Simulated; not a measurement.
# Sc2Ca2Na2, LDA with spin-orbit coupling: a self-consistent calculation at fixed positions

Program: an electronic-structure code (development build), plane waves with its own PAW datasets. The cell is a known structure type with other elements put in, at an estimated volume, with no exact symmetry. It was generated, and needn't be a real material.

## Input

Lengths are in Å, energies in eV and positions fractional. Keys for the starting density, mixing and convergence are left out.

```yaml
crystal:
  lattice:
    - [-0.02455144, 4.35340694, 0.06251682]
    - [4.28847255, -0.02455144, -0.00747306]
    - [2.14568926, 2.04958225, -8.27884106]
  atoms:
    - { symbol: Sc, position: [0.487068, 0.004506, 0.002639] }
    - { symbol: Sc, position: [0.990811, 0.448285, 0.011887] }
    - { symbol: Ca, position: [0.306368, 0.347162, 0.360627] }
    - { symbol: Ca, position: [0.668596, 0.63471, 0.65516] }
    - { symbol: Na, position: [0.120802, 0.15727, 0.74075] }
    - { symbol: Na, position: [0.893801, 0.876541, 0.260352] }
kpoints:
  mp_grid: { grid: [4, 4, 2], shift: [0.5, 0.0, 0.0] }
magnetization:
  noncollinear: true
  spin_orbit: true
scf:
  occupations: { method: fermi_dirac }
hamiltonian:
  pseudopotentials: { kind: paw_fr }
  xc: lda
basis:
  ecutwfc: 420
```

## Result

- Free energy: -10653.9859 eV per cell, -1775.6643 eV per atom (its zero depends on the PAW datasets)
- Energy extrapolated to zero smearing: -10653.8344 eV per cell
- Valence electrons: 60
- k-points at the start of the run: 16
- Spin: spinor wavefunctions, with every site's spin moment under 0.01 μB

Electrons near each atom are the smooth valence density's integral over a sphere (radii in Å: Sc 1.40, Ca 1.40, Na 1.40). The spheres may overlap, only waves up to 11 Å⁻¹ are summed, and the values aren't ionic charges.

| Atom | Electrons |
|---|---|
| Sc 1 | 9.56 |
| Sc 2 | 9.57 |
| Ca 3 | 8.45 |
| Ca 4 | 8.45 |
| Na 5 | 8.56 |
| Na 6 | 8.57 |

Long-wave Fourier components of the smooth valence density, as its integral over the cell times exp(-iG·r), in electrons:

| h k l | d, Å | Re | Im |
|---|---|---|---|
| 0 0 1 | 8.304 | 8.26 | -0.38 |
| 1 0 0 | 4.239 | 5.40 | -1.19 |
| 1 0 1 | 4.181 | 2.40 | -1.30 |
| 0 1 1 | 4.155 | 7.47 | -3.58 |
| 0 0 2 | 4.152 | -2.87 | -0.96 |
| 0 1 0 | 4.149 | 1.18 | -4.30 |
| 1 0 -1 | 3.469 | 2.24 | 2.19 |
| 0 1 2 | 3.395 | 1.42 | -0.98 |
| 0 1 -1 | 3.385 | 1.48 | -0.32 |
| 1 0 2 | 3.375 | 0.51 | -0.60 |
| 1 -1 0 | 3.072 | 11.7 | 2.00 |
| 1 1 1 | 3.037 | 11.9 | -3.21 |
| 1 -1 -1 | 2.902 | -18.8 | -0.11 |
| 1 1 0 | 2.869 | -16.6 | -3.14 |

This state isn't known to be the ground state.
